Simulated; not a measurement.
# Pb2BrClF2, r2SCAN: a self-consistent calculation at fixed positions

Program: an electronic-structure code (development build), plane waves with its own PAW datasets. The cell is a crystal's, with a point defect. It was generated, and needn't be a real material.

## Input

Lengths are in Å, energies in eV and positions fractional. Keys for the starting density, mixing and convergence are left out.

```yaml
crystal:
  lattice:
    - [4.183515, -0.175726, 0.056221]
    - [-0.175726, 3.995019, 0.091179]
    - [0.102085, 0.165563, 7.399434]
  atoms:
    - { symbol: Pb, position: [0.999727, 0.505987, 0.188035] }
    - { symbol: Pb, position: [0.520264, 0.981977, 0.806508] }
    - { symbol: Br, position: [0.008797, 0.506043, 0.655221] }
    - { symbol: Cl, position: [0.511551, 0.000455, 0.34917] }
    - { symbol: F, position: [0.489904, 0.503108, 0.004439] }
    - { symbol: F, position: [0.000131, 0.019775, 0.000761] }
kpoints:
  mp_grid: { grid: [4, 5, 3], shift: [0.5, 0.5, 0.0] }
magnetization:
  spin_polarized: false
scf:
  occupations: { method: cold, width: 0.0724 }
  lower_state_search: "off"
hamiltonian:
  pseudopotentials: { kind: paw }
  xc: r2scan
total_charge: -2
basis:
  ecutwfc: 500
```

## Result

- Free energy: -29322.2895 eV per cell, -4887.0482 eV per atom (its zero depends on the PAW datasets)
- Energy extrapolated to zero smearing: -29322.2887 eV per cell
- Valence electrons: 58
- k-points at the start of the run: 30
- Spin: not polarised

Electrons near each atom are the smooth valence density's integral over a sphere (radii in Å: Pb 1.40, Br 1.40, Cl 1.28, F 0.96). The spheres may overlap, only waves up to 11 Å⁻¹ are summed, and the values aren't ionic charges.

| Atom | Electrons |
|---|---|
| Pb 1 | 12.06 |
| Pb 2 | 12.11 |
| Br 3 | 6.29 |
| Cl 4 | 6.33 |
| F 5 | 6.77 |
| F 6 | 6.77 |

Long-wave Fourier components of the smooth valence density, as its integral over the cell times exp(-iG·r), in electrons:

| h k l | d, Å | Re | Im |
|---|---|---|---|
| 0 0 1 | 7.391 | 15.4 | -0.13 |
| 1 0 0 | 4.170 | -0.42 | 0.97 |
| 0 1 0 | 3.981 | 0.45 | 0.92 |
| 0 0 2 | 3.696 | -4.18 | -0.23 |
| 1 0 1 | 3.680 | 0.10 | -9.66 |
| 1 0 -1 | 3.586 | 1.33 | 9.42 |
| 0 1 1 | 3.576 | -1.49 | 9.48 |
| 0 1 -1 | 3.438 | -0.02 | -9.76 |
| 1 -1 0 | 3.013 | -10.3 | 2.91 |
| 1 0 2 | 2.808 | -0.52 | -15.5 |
| 1 -1 -1 | 2.804 | 10.5 | 0.93 |
| 1 -1 1 | 2.777 | 7.18 | 1.79 |
| 0 1 2 | 2.774 | -0.59 | 13.4 |
| 1 1 0 | 2.762 | -8.95 | 0.40 |

This state isn't known to be the ground state.
